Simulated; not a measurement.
# Se4SnCdAg2, a composed functional: a self-consistent calculation at fixed positions

Program: an electronic-structure code (development build), plane waves with its own PAW datasets. The cell is a known structure type with other elements put in, at an estimated volume. It was generated, and needn't be a real material.

## Input

Lengths are in Å, energies in eV and positions fractional. Keys for the starting density, mixing and convergence are left out.

```yaml
crystal:
  lattice:
    - [0.0, 5.948052, 0.0]
    - [5.948052, 0.0, 0.0]
    - [2.974026, 2.974026, -5.81372]
  atoms:
    - { symbol: Se, position: [0.39975, 0.39975, 0.7247] }
    - { symbol: Se, position: [0.60025, 0.12445, 0.2753] }
    - { symbol: Se, position: [0.87555, 0.87555, 0.7247] }
    - { symbol: Se, position: [0.12445, 0.60025, 0.2753] }
    - { symbol: Sn, position: [0.5, 0.5, 0.0] }
    - { symbol: Cd, position: [0.0, 0.0, 0.0] }
    - { symbol: Ag, position: [0.75, 0.25, 0.5] }
    - { symbol: Ag, position: [0.25, 0.75, 0.5] }
kpoints:
  mp_grid: { grid: [2, 2, 2], shift: [0, 0, 0] }
magnetization:
  spin_polarized: false
scf:
  occupations: { method: fermi_dirac }
hamiltonian:
  pseudopotentials: { kind: paw }
  xc: { preset: r2scan0, exx: 0.312 }
basis:
  ecutwfc: 500
```

## Result

The hybrid ran on the mesh above. Its free energy and density were then corrected to a 4×4×3 mesh, by adding the change that an r2SCAN run showed between the two meshes.

- Free energy: -51424.9681 eV per cell, -6428.1210 eV per atom (its zero depends on the PAW datasets)
- Valence electrons: 136
- k-points at the start of the run: 4
- Spin: not polarised

Electrons near each atom are the smooth valence density's integral over a sphere (radii in Å: Se 1.40, Sn 1.40, Cd 1.40, Ag 1.40). The spheres may overlap, only waves up to 11 Å⁻¹ are summed, and the values aren't ionic charges.

| Atom | Electrons |
|---|---|
| Se 1 | 15.21 |
| Se 2 | 15.21 |
| Se 3 | 15.21 |
| Se 4 | 15.21 |
| Sn 5 | 12.23 |
| Cd 6 | 18.61 |
| Ag 7 | 18.35 |
| Ag 8 | 18.35 |

Long-wave Fourier components of the smooth valence density, as its integral over the cell times exp(-iG·r), in electrons:

| h k l | d, Å | Re | Im |
|---|---|---|---|
| 0 0 1 | 5.814 | -13.4 | 0.00 |
| 0 1 0 | 5.295 | 3.22 | 0.00 |
| 0 1 1 | 5.295 | 3.22 | 0.00 |
| 1 0 0 | 5.295 | 3.22 | 0.00 |
| 1 0 1 | 5.295 | 3.22 | 0.00 |
| 1 1 1 | 4.206 | -4.25 | 0.00 |
| 1 -1 0 | 4.206 | -4.25 | 0.00 |
| 1 1 0 | 3.408 | 50.9 | 46.2 |
| 1 1 2 | 3.408 | 50.9 | -46.2 |
| 1 -1 1 | 3.408 | 50.9 | 46.2 |
| 1 -1 -1 | 3.408 | 50.9 | -46.2 |
| 0 1 2 | 3.247 | 8.58 | 0.00 |
| 0 1 -1 | 3.247 | 8.58 | 0.00 |
| 1 0 2 | 3.247 | 8.58 | 0.00 |

This state isn't known to be the ground state.
